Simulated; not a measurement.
# Os2O4, a composed functional: a self-consistent calculation at fixed positions

Program: an electronic-structure code (development build), plane waves with its own PAW datasets. The cell matches entry 9007542 of the Crystallography Open Database, at 1.030 times its volume per atom.

## Input

Lengths are in Å, energies in eV and positions fractional. Keys for the starting density, mixing and convergence are left out.

```yaml
crystal:
  lattice:
    - [4.545372, 0.0, 0.0]
    - [0.0, 4.545372, 0.0]
    - [0.0, 0.0, 3.215788]
  atoms:
    - { symbol: Os, position: [0.0, 0.0, 0.0], spin: 2.0 }
    - { symbol: Os, position: [0.5, 0.5, 0.5], spin: 2.0 }
    - { symbol: O, position: [0.3081, 0.3081, 0.0] }
    - { symbol: O, position: [0.1919, 0.8081, 0.5] }
    - { symbol: O, position: [0.6919, 0.6919, 0.0] }
    - { symbol: O, position: [0.8081, 0.1919, 0.5] }
kpoints:
  mp_grid: { grid: [4, 4, 6], shift: [0, 0, 0] }
magnetization:
  spin_polarized: true
scf:
  occupations: { method: fermi_dirac }
hamiltonian:
  pseudopotentials: { kind: paw }
  xc:
    exchange: hjs_pbesol
    correlation: pbesol
    exx: { coeff: 0.267, omega: 0.293 }
basis:
  ecutwfc: 420
```

## Result

- Free energy: -24824.3815 eV per cell, -4137.3969 eV per atom (its zero depends on the PAW datasets)
- Energy extrapolated to zero smearing: -24824.3772 eV per cell
- Valence electrons: 56
- k-points at the start of the run: 24
- Spin: collinear
- Total spin moment of the cell: about 0.0 μB

Electrons near each atom are the smooth valence density's integral over a sphere (radii in Å: Os 1.40, O 0.95). The spheres may overlap, only waves up to 11 Å⁻¹ are summed, and the values aren't ionic charges. The spin moments are the program's own, from other spheres that don't overlap.

| Atom | Electrons | Spin moment, μB |
|---|---|---|
| Os 1 | 15.19 | 0.90 |
| Os 2 | 15.19 | -0.90 |
| O 3 | 5.79 | -0.01 |
| O 4 | 5.79 | 0.01 |
| O 5 | 5.79 | -0.01 |
| O 6 | 5.79 | 0.01 |

Long-wave Fourier components of the smooth valence density, as its integral over the cell times exp(-iG·r), in electrons:

| h k l | d, Å | Re | Im |
|---|---|---|---|
| 1 1 0 | 3.214 | 21.2 | 0.00 |
| 1 -1 0 | 3.214 | 21.2 | 0.00 |
| 0 1 1 | 2.625 | 9.66 | 0.00 |
| 0 1 -1 | 2.625 | 9.66 | 0.00 |
| 1 0 1 | 2.625 | 9.66 | 0.00 |
| 1 0 -1 | 2.625 | 9.66 | 0.00 |
| 1 1 1 | 2.273 | -12.1 | 0.00 |
| 1 1 -1 | 2.273 | -12.1 | 0.00 |
| 1 -1 1 | 2.273 | 12.1 | 0.00 |
| 1 -1 -1 | 2.273 | 12.1 | 0.00 |
| 0 2 0 | 2.273 | 2.29 | 0.00 |
| 2 0 0 | 2.273 | 2.29 | 0.00 |
| 1 2 0 | 2.033 | 7.86 | 0.00 |
| 1 -2 0 | 2.033 | -7.86 | 0.00 |

This state isn't known to be the ground state.
